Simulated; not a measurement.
# Hf2Cs2Se6Zn2, r2SCAN: a self-consistent calculation at fixed positions

Program: an electronic-structure code (development build), plane waves with its own PAW datasets. The cell is a known structure type with other elements put in, then strained and with its atoms displaced. It was generated, and needn't be a real material.

## Input

Lengths are in Å, energies in eV and positions fractional. Keys for the starting density, mixing and convergence are left out.

```yaml
crystal:
  lattice:
    - [4.250369, -0.07487, -0.035778]
    - [2.269011, -8.019242, -0.044214]
    - [0.094362, -0.036144, -10.965685]
  atoms:
    - { symbol: Hf, position: [0.993427, 0.998874, 0.993626] }
    - { symbol: Hf, position: [0.970834, 0.025627, 0.499495] }
    - { symbol: Cs, position: [0.759699, 0.52132, 0.749638] }
    - { symbol: Cs, position: [0.273827, 0.470983, 0.246057] }
    - { symbol: Se, position: [0.387486, 0.227348, 0.948151] }
    - { symbol: Se, position: [0.631939, 0.76714, 0.439375] }
    - { symbol: Se, position: [0.643158, 0.776145, 0.066034] }
    - { symbol: Se, position: [0.365282, 0.236212, 0.563247] }
    - { symbol: Se, position: [0.035651, 0.87708, 0.752646] }
    - { symbol: Se, position: [0.914146, 0.118981, 0.251263] }
    - { symbol: Zn, position: [0.468413, 0.080672, 0.747701] }
    - { symbol: Zn, position: [0.519953, 0.929937, 0.256488] }
kpoints:
  mp_grid: { grid: [5, 3, 2], shift: [0.0, 0.5, 0.5] }
magnetization:
  spin_polarized: false
scf:
  occupations: { method: fermi_dirac }
  lower_state_search: "off"
hamiltonian:
  pseudopotentials: { kind: paw }
  xc: r2scan
basis:
  ecutwfc: 500
```

## Result

- Free energy: -82371.3327 eV per cell, -6864.2777 eV per atom (its zero depends on the PAW datasets)
- Energy extrapolated to zero smearing: -82371.2143 eV per cell
- Valence electrons: 190
- k-points at the start of the run: 15
- Spin: not polarised

Electrons near each atom are the smooth valence density's integral over a sphere (radii in Å: Hf 1.40, Cs 1.40, Se 1.40, Zn 1.40). The spheres may overlap, only waves up to 11 Å⁻¹ are summed, and the values aren't ionic charges.

| Atom | Electrons |
|---|---|
| Hf 1 | 23.63 |
| Hf 2 | 23.62 |
| Cs 3 | 6.68 |
| Cs 4 | 6.70 |
| Se 5 | 15.08 |
| Se 6 | 15.03 |
| Se 7 | 15.09 |
| Se 8 | 15.13 |
| Se 9 | 15.07 |
| Se 10 | 15.11 |
| Zn 11 | 11.24 |
| Zn 12 | 11.28 |

Long-wave Fourier components of the smooth valence density, as its integral over the cell times exp(-iG·r), in electrons:

| h k l | d, Å | Re | Im |
|---|---|---|---|
| 0 0 1 | 10.964 | -0.16 | -0.15 |
| 0 1 0 | 7.978 | 82.6 | -4.46 |
| 0 1 1 | 6.470 | 10.4 | 3.23 |
| 0 1 -1 | 6.432 | -7.96 | 3.55 |
| 0 0 2 | 5.482 | 24.3 | 0.70 |
| 0 1 2 | 4.531 | 18.5 | -1.12 |
| 0 1 -2 | 4.505 | 21.6 | -6.69 |
| 1 1 0 | 4.142 | 3.16 | 7.85 |
| 1 0 0 | 4.069 | 9.43 | 9.27 |
| 0 2 0 | 3.989 | 10.9 | -5.29 |
| 1 1 1 | 3.898 | -16.7 | 2.85 |
| 1 1 -1 | 3.852 | 17.1 | 3.47 |
| 1 0 1 | 3.833 | 17.3 | 1.57 |
| 1 0 -1 | 3.797 | -16.8 | -4.90 |

This state isn't known to be the ground state.
